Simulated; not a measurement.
# CdHgO2Cu, r2SCAN0: a self-consistent calculation at fixed positions

Program: an electronic-structure code (development build), plane waves with its own PAW datasets. The cell is a crystal's, with a point defect. It was generated, and needn't be a real material.

## Input

Lengths are in Å, energies in eV and positions fractional. Keys for the starting density, mixing and convergence are left out.

```yaml
crystal:
  lattice:
    - [3.080542, 1.816764, 0.002263]
    - [3.068774, -1.796538, -0.013559]
    - [0.145105, -0.026485, -6.12644]
  atoms:
    - { symbol: Cd, position: [0.990442, 0.998262, 0.005517] }
    - { symbol: Hg, position: [0.484536, 0.496111, 0.502023] }
    - { symbol: O, position: [0.321766, 0.333866, 0.202852] }
    - { symbol: O, position: [0.64375, 0.677005, 0.791467] }
    - { symbol: Cu, position: [0.682559, 0.901994, 0.308542], spin: 1.0 }
kpoints:
  mp_grid: { grid: [2, 2, 1], shift: [0, 0, 0] }
magnetization:
  spin_polarized: true
scf:
  occupations: { method: gaussian, width: 0.0124 }
hamiltonian:
  pseudopotentials: { kind: paw }
  xc: r2scan0
basis:
  ecutwfc: 500
```

## Result

The hybrid ran on the mesh above. Its free energy and density were then corrected to a 6×6×3 mesh, by adding the change that an r2SCAN run showed between the two meshes.

- Free energy: -29851.2271 eV per cell, -5970.2454 eV per atom (its zero depends on the PAW datasets)
- Valence electrons: 71
- k-points at the start of the run: 4
- Spin: collinear
- Total spin moment of the cell: about 0.2 μB

Electrons near each atom are the smooth valence density's integral over a sphere (radii in Å: Cd 1.40, Hg 1.40, O 0.95, Cu 1.40). The spheres may overlap, only waves up to 11 Å⁻¹ are summed, and the values aren't ionic charges. The spin moments are the program's own, from other spheres that don't overlap.

| Atom | Electrons | Spin moment, μB |
|---|---|---|
| Cd 1 | 18.68 | 0.00 |
| Hg 2 | 18.99 | 0.02 |
| O 3 | 5.92 | 0.05 |
| O 4 | 5.58 | 0.10 |
| Cu 5 | 20.58 | 0.00 |

Long-wave Fourier components of the smooth valence density, as its integral over the cell times exp(-iG·r), in electrons:

| h k l | d, Å | Re | Im |
|---|---|---|---|
| 0 0 1 | 6.126 | -2.96 | -16.7 |
| 1 0 0 | 3.124 | -9.99 | 12.7 |
| 0 1 0 | 3.106 | 8.75 | 8.59 |
| 1 1 0 | 3.074 | 9.04 | 9.63 |
| 0 0 2 | 3.063 | 7.66 | 8.42 |
| 0 1 1 | 2.793 | 19.6 | -13.8 |
| 1 0 1 | 2.789 | 30.4 | 1.02 |
| 1 0 -1 | 2.777 | 20.1 | -7.05 |
| 1 1 1 | 2.776 | 18.1 | 8.42 |
| 0 1 -1 | 2.748 | 18.5 | 8.46 |
| 1 1 -1 | 2.720 | -9.22 | -14.3 |
| 0 1 2 | 2.204 | -11.3 | 0.85 |
| 1 1 2 | 2.198 | 29.1 | -10.2 |
| 1 0 2 | 2.193 | -2.39 | -12.5 |

This state isn't known to be the ground state.
